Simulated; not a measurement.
# Mn3O8La2, PBE: a self-consistent calculation at fixed positions

Program: an electronic-structure code (development build), plane waves with its own PAW datasets. The cell is a known structure type with other elements put in, then strained and with its atoms displaced. It was generated, and needn't be a real material.

## Input

Lengths are in Å, energies in eV and positions fractional. Keys for the starting density, mixing and convergence are left out.

```yaml
crystal:
  lattice:
    - [-0.105229, 5.971905, -0.108959]
    - [5.610351, -3.084995, 0.038642]
    - [1.697109, 0.056624, -4.584138]
  atoms:
    - { symbol: Mn, position: [0.264589, 0.017662, 0.987005] }
    - { symbol: Mn, position: [0.743994, 0.993463, 0.999392] }
    - { symbol: O, position: [0.598083, 0.194987, 0.038786] }
    - { symbol: O, position: [0.397934, 0.796769, 0.956721] }
    - { symbol: La, position: [0.727243, 0.442994, 0.331954] }
    - { symbol: La, position: [0.288799, 0.563742, 0.654589] }
    - { symbol: Mn, position: [0.996276, 0.993587, 0.503347] }
    - { symbol: O, position: [0.309801, 0.188626, 0.61093] }
    - { symbol: O, position: [0.116604, 0.796418, 0.377086] }
    - { symbol: O, position: [0.683542, 0.810869, 0.395909] }
    - { symbol: O, position: [0.880934, 0.205804, 0.591222] }
    - { symbol: O, position: [0.088703, 0.190306, 0.100293] }
    - { symbol: O, position: [0.893387, 0.790725, 0.901376] }
kpoints:
  mp_grid: { grid: [4, 4, 4], shift: [0.5, 0.0, 0.0] }
magnetization:
  spin_polarized: false
scf:
  occupations: { method: fermi_dirac, width: 0.0875 }
  lower_state_search: "off"
hamiltonian:
  pseudopotentials: { kind: paw }
  xc: pbe
basis:
  ecutwfc: 420
```

## Result

- Free energy: -28743.4023 eV per cell, -2211.0309 eV per atom (its zero depends on the PAW datasets)
- Energy extrapolated to zero smearing: -28743.1913 eV per cell
- Valence electrons: 115
- k-points at the start of the run: 32
- Spin: not polarised

Electrons near each atom are the smooth valence density's integral over a sphere (radii in Å: Mn 1.40, O 0.95, La 1.40). The spheres may overlap, only waves up to 11 Å⁻¹ are summed, and the values aren't ionic charges.

| Atom | Electrons |
|---|---|
| Mn 1 | 16.06 |
| Mn 2 | 15.79 |
| O 3 | 5.73 |
| O 4 | 5.71 |
| La 5 | 8.45 |
| La 6 | 8.45 |
| Mn 7 | 16.17 |
| O 8 | 5.84 |
| O 9 | 5.77 |
| O 10 | 5.84 |
| O 11 | 5.76 |
| O 12 | 5.73 |
| O 13 | 5.73 |

Long-wave Fourier components of the smooth valence density, as its integral over the cell times exp(-iG·r), in electrons:

| h k l | d, Å | Re | Im |
|---|---|---|---|
| 1 -1 0 | 5.282 | 13.3 | 0.06 |
| 0 1 0 | 5.202 | 38.9 | 0.21 |
| 1 0 0 | 5.075 | 12.3 | 0.86 |
| 0 0 1 | 4.577 | 7.52 | 0.46 |
| 0 1 1 | 4.255 | 18.8 | 0.19 |
| 1 0 1 | 3.804 | -5.87 | -1.23 |
| 1 -1 -1 | 3.737 | -6.08 | -1.75 |
| 1 -1 1 | 3.235 | -18.9 | 0.06 |
| 1 0 -1 | 3.101 | -22.3 | 0.87 |
| 1 -2 0 | 3.060 | 15.9 | -0.52 |
| 2 -1 0 | 2.983 | -0.85 | -0.23 |
| 1 -2 -1 | 2.974 | -18.1 | 0.36 |
| 0 1 -1 | 2.960 | 13.4 | -1.50 |
| 1 1 0 | 2.940 | 10.3 | 0.13 |

This state isn't known to be the ground state.
